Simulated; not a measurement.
# Ta2Ni6, r2SCAN: a self-consistent calculation at fixed positions

Program: an electronic-structure code (development build), plane waves with its own PAW datasets. The cell is disordered. It was generated, and needn't be a real material.

## Input

Lengths are in Å, energies in eV and positions fractional. Keys for the starting density, mixing and convergence are left out.

```yaml
crystal:
  lattice:
    - [5.308326, 0.704373, 0.085636]
    - [0.408361, 4.356928, 0.142117]
    - [-0.781553, -0.108538, 4.283031]
  atoms:
    - { symbol: Ta, position: [0.91405, 0.584856, 0.315763] }
    - { symbol: Ta, position: [0.190277, 0.672977, 0.870422] }
    - { symbol: Ni, position: [0.243139, 0.146629, 0.620081] }
    - { symbol: Ni, position: [0.636994, 0.371019, 0.908463] }
    - { symbol: Ni, position: [0.734112, 0.135134, 0.411459] }
    - { symbol: Ni, position: [0.430194, 0.712749, 0.393979] }
    - { symbol: Ni, position: [0.687898, 0.86892, 0.832046] }
    - { symbol: Ni, position: [0.226483, 0.164861, 0.11791] }
kpoints:
  mp_grid: { grid: [4, 4, 4], shift: [0.0, 0.5, 0.0] }
magnetization:
  spin_polarized: false
scf:
  occupations: { method: gaussian, width: 0.0316 }
  lower_state_search: "off"
hamiltonian:
  pseudopotentials: { kind: paw }
  xc: r2scan
basis:
  ecutwfc: 500
```

## Result

- Free energy: -54957.9074 eV per cell, -6869.7384 eV per atom (its zero depends on the PAW datasets)
- Energy extrapolated to zero smearing: -54957.9060 eV per cell
- Valence electrons: 134
- k-points at the start of the run: 32
- Spin: not polarised

Electrons near each atom are the smooth valence density's integral over a sphere (radii in Å: Ta 1.40, Ni 1.38). The spheres may overlap, only waves up to 11 Å⁻¹ are summed, and the values aren't ionic charges.

| Atom | Electrons |
|---|---|
| Ta 1 | 11.62 |
| Ta 2 | 11.69 |
| Ni 3 | 18.46 |
| Ni 4 | 18.16 |
| Ni 5 | 17.99 |
| Ni 6 | 18.16 |
| Ni 7 | 18.27 |
| Ni 8 | 18.39 |

Long-wave Fourier components of the smooth valence density, as its integral over the cell times exp(-iG·r), in electrons:

| h k l | d, Å | Re | Im |
|---|---|---|---|
| 1 0 0 | 5.146 | -17.6 | 0.09 |
| 0 0 1 | 4.293 | -1.95 | 2.61 |
| 0 1 0 | 4.266 | 11.8 | -9.57 |
| 1 1 0 | 3.722 | -5.50 | -9.09 |
| 1 0 -1 | 3.607 | 6.02 | 8.05 |
| 0 1 1 | 3.070 | -11.6 | 0.95 |
| 1 0 1 | 3.054 | -3.90 | -3.10 |
| 0 1 -1 | 2.984 | -7.04 | -7.21 |
| 1 -1 0 | 2.971 | 4.79 | 2.24 |
| 1 1 -1 | 2.957 | 4.39 | 9.90 |
| 1 1 1 | 2.687 | -12.1 | -0.72 |
| 1 -1 -1 | 2.589 | 5.39 | -25.4 |
| 2 0 0 | 2.573 | -41.1 | -17.7 |
| 2 1 0 | 2.462 | -44.5 | 23.2 |

This state isn't known to be the ground state.
